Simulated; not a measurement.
# Y2O4Co2, r2SCAN +U: a self-consistent calculation at fixed positions

Program: an electronic-structure code (development build), plane waves with its own PAW datasets. The cell is a known structure type with other elements put in, at an estimated volume. It was generated, and needn't be a real material.

## Input

Lengths are in Å, energies in eV and positions fractional. Keys for the starting density, mixing and convergence are left out.

```yaml
crystal:
  lattice:
    - [3.14004842, 0.0, 0.0]
    - [-3.14004842, 5.43872768, 0.0]
    - [-1.57002421, 0.90645132, 6.40250299]
  atoms:
    - { symbol: "Y", position: [0.0, 0.0, 0.0] }
    - { symbol: "Y", position: [0.0, 0.5, 0.0] }
    - { symbol: O, position: [0.1112, 0.4444, 0.3336] }
    - { symbol: O, position: [0.1112, 0.9444, 0.3336] }
    - { symbol: O, position: [0.8888, 0.0556, 0.6664] }
    - { symbol: O, position: [0.8888, 0.5556, 0.6664] }
    - { symbol: Co, position: [0.5, 0.25, 0.5], spin: 3.0 }
    - { symbol: Co, position: [0.5, 0.75, 0.5], spin: 3.0 }
kpoints:
  mp_grid: { grid: [7, 4, 3], shift: [0.5, 0.0, 0.0] }
magnetization:
  spin_polarized: true
scf:
  occupations: { method: fermi_dirac }
hamiltonian:
  pseudopotentials: { kind: paw }
  xc: r2scan
  hubbard:
    projectors: atomic
    sites: [{ species: Co, l: d, u: 7.58, j: 0.43 }]
basis:
  ecutwfc: 500
```

## Result

- Free energy: -20254.0239 eV per cell, -2531.7530 eV per atom (its zero depends on the PAW datasets)
- Energy extrapolated to zero smearing: -20253.9616 eV per cell
- Valence electrons: 80
- k-points at the start of the run: 43
- Spin: collinear
- Total spin moment of the cell: about 5.3 μB

Electrons near each atom are the smooth valence density's integral over a sphere (radii in Å: Y 1.40, O 0.95, Co 1.39). The spheres may overlap, only waves up to 11 Å⁻¹ are summed, and the values aren't ionic charges. The spin moments are the program's own, from other spheres that don't overlap.

| Atom | Electrons | Spin moment, μB |
|---|---|---|
| Y 1 | 9.24 | 0.00 |
| Y 2 | 9.24 | 0.00 |
| O 3 | 5.73 | -0.09 |
| O 4 | 5.73 | -0.09 |
| O 5 | 5.73 | -0.09 |
| O 6 | 5.73 | -0.09 |
| Co 7 | 16.39 | 2.63 |
| Co 8 | 16.39 | 2.63 |

Long-wave Fourier components of the smooth valence density, as its integral over the cell times exp(-iG·r), in electrons:

| h k l | d, Å | Re | Im |
|---|---|---|---|
| 0 0 1 | 6.402 | -24.8 | 0.00 |
| 0 0 2 | 3.201 | 27.4 | 0.00 |
| 0 2 0 | 2.692 | -1.19 | 0.00 |
| 1 0 0 | 2.692 | -1.21 | 0.00 |
| 1 -2 -1 | 2.692 | -1.19 | 0.00 |
| 0 2 1 | 2.616 | 34.9 | 0.00 |
| 1 0 -1 | 2.616 | 34.8 | 0.00 |
| 1 -2 0 | 2.616 | 34.9 | 0.00 |
| 0 2 -1 | 2.366 | 15.5 | 0.00 |
| 1 0 1 | 2.366 | 15.5 | 0.00 |
| 1 -2 -2 | 2.366 | 15.5 | 0.00 |
| 0 2 2 | 2.220 | -26.9 | 0.00 |
| 1 0 -2 | 2.220 | -26.9 | 0.00 |
| 1 -2 1 | 2.220 | -26.9 | 0.00 |

This state isn't known to be the ground state.
